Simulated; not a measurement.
# Cl2H2Ca2, a composed functional: a self-consistent calculation at fixed positions

Program: an electronic-structure code (development build), plane waves with its own PAW datasets. The cell is strained, with displaced atoms. It was generated, and needn't be a real material.

## Input

Lengths are in Å, energies in eV and positions fractional. Keys for the starting density, mixing and convergence are left out.

```yaml
crystal:
  lattice:
    - [3.788169, -0.001353, -0.001071]
    - [-0.001353, 3.790154, 0.000143]
    - [-0.001906, 0.000254, 6.702013]
  atoms:
    - { symbol: Cl, position: [0.289774, 0.261453, 0.635359] }
    - { symbol: Cl, position: [0.733485, 0.660196, 0.382798] }
    - { symbol: H, position: [0.73893, 0.215381, 0.989038] }
    - { symbol: H, position: [0.229141, 0.783976, 0.989879] }
    - { symbol: Ca, position: [0.233639, 0.245754, 0.1769] }
    - { symbol: Ca, position: [0.727375, 0.75289, 0.810342] }
kpoints:
  mp_grid: { grid: [5, 5, 3], shift: [0.0, 0.0, 0.0] }
magnetization:
  spin_polarized: false
scf:
  occupations: { method: gaussian, width: 0.0173 }
  lower_state_search: "off"
hamiltonian:
  pseudopotentials: { kind: paw }
  xc: { exchange: r2scan, correlation: pbesol }
basis:
  ecutwfc: 500
```

## Result

- Free energy: -5865.7718 eV per cell, -977.6286 eV per atom (its zero depends on the PAW datasets)
- Energy extrapolated to zero smearing: -5865.7718 eV per cell
- Valence electrons: 36
- k-points at the start of the run: 38
- Spin: not polarised

Electrons near each atom are the smooth valence density's integral over a sphere (radii in Å: Cl 1.28, H 0.66, Ca 1.40). The spheres may overlap, only waves up to 11 Å⁻¹ are summed, and the values aren't ionic charges.

| Atom | Electrons |
|---|---|
| Cl 1 | 6.33 |
| Cl 2 | 6.31 |
| H 3 | 0.71 |
| H 4 | 0.71 |
| Ca 5 | 8.40 |
| Ca 6 | 8.45 |

Long-wave Fourier components of the smooth valence density, as its integral over the cell times exp(-iG·r), in electrons:

| h k l | d, Å | Re | Im |
|---|---|---|---|
| 0 0 1 | 6.702 | 0.32 | 0.93 |
| 0 1 0 | 3.790 | -2.12 | -0.70 |
| 1 0 0 | 3.788 | -1.83 | 0.11 |
| 0 0 2 | 3.351 | -6.51 | -0.39 |
| 0 1 1 | 3.299 | -3.38 | 0.93 |
| 0 1 -1 | 3.299 | 7.94 | -1.56 |
| 1 0 -1 | 3.299 | 6.24 | 1.00 |
| 1 0 1 | 3.297 | -4.29 | -2.67 |
| 1 -1 0 | 2.680 | 14.1 | -0.79 |
| 1 1 0 | 2.678 | -13.7 | -2.02 |
| 1 0 -2 | 2.511 | 12.5 | 0.49 |
| 0 1 2 | 2.511 | -11.7 | -1.23 |
| 0 1 -2 | 2.510 | 12.0 | 1.22 |
| 1 0 2 | 2.509 | -11.8 | -0.44 |

This state isn't known to be the ground state.
